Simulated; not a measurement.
# NiCl3N, r2SCAN: a self-consistent calculation at fixed positions

Program: an electronic-structure code (development build), plane waves with its own PAW datasets. The cell is a known structure type with other elements put in, then strained and with its atoms displaced. It was generated, and needn't be a real material.

## Input

Lengths are in Å, energies in eV and positions fractional. Keys for the starting density, mixing and convergence are left out.

```yaml
crystal:
  lattice:
    - [4.714303, 0.025506, 0.009207]
    - [0.025506, 4.529468, -0.004102]
    - [0.009207, -0.004102, 4.618924]
  atoms:
    - { symbol: Ni, position: [0.020714, 0.970217, 0.008662] }
    - { symbol: Cl, position: [0.019915, 0.490212, 0.495866] }
    - { symbol: Cl, position: [0.522346, 0.996084, 0.496016] }
    - { symbol: Cl, position: [0.48441, 0.497311, 0.00759] }
    - { symbol: "N", position: [0.502764, 0.496339, 0.497322] }
kpoints:
  mp_grid: { grid: [4, 4, 4], shift: [0.0, 0.5, 0.5] }
magnetization:
  spin_polarized: false
scf:
  occupations: { method: fermi_dirac, width: 0.091 }
  lower_state_search: "off"
hamiltonian:
  pseudopotentials: { kind: paw }
  xc: r2scan
basis:
  ecutwfc: 500
```

## Result

- Free energy: -9474.1036 eV per cell, -1894.8207 eV per atom (its zero depends on the PAW datasets)
- Energy extrapolated to zero smearing: -9473.9318 eV per cell
- Valence electrons: 44
- k-points at the start of the run: 32
- Spin: not polarised

Electrons near each atom are the smooth valence density's integral over a sphere (radii in Å: Ni 1.38, Cl 1.28, N 1.02). The spheres may overlap, only waves up to 11 Å⁻¹ are summed, and the values aren't ionic charges.

| Atom | Electrons |
|---|---|
| Ni 1 | 16.60 |
| Cl 2 | 6.05 |
| Cl 3 | 6.06 |
| Cl 4 | 6.07 |
| N 5 | 4.24 |

Long-wave Fourier components of the smooth valence density, as its integral over the cell times exp(-iG·r), in electrons:

| h k l | d, Å | Re | Im |
|---|---|---|---|
| 1 0 0 | 4.714 | 6.27 | -2.40 |
| 0 0 1 | 4.619 | 6.36 | -1.43 |
| 0 1 0 | 4.529 | 6.12 | 2.54 |
| 1 0 1 | 3.306 | 13.2 | -2.88 |
| 1 0 -1 | 3.293 | 13.4 | -1.80 |
| 1 1 0 | 3.284 | 13.5 | 1.95 |
| 1 -1 0 | 3.248 | 12.8 | -2.87 |
| 0 1 -1 | 3.237 | 13.0 | 3.27 |
| 0 1 1 | 3.231 | 13.3 | 2.24 |
| 1 1 1 | 2.678 | 18.6 | -0.20 |
| 1 1 -1 | 2.675 | 18.4 | 1.27 |
| 1 -1 1 | 2.662 | 17.6 | -5.34 |
| 1 -1 -1 | 2.652 | 17.8 | -3.93 |
| 2 0 0 | 2.357 | 20.4 | -3.93 |

This state isn't known to be the ground state.
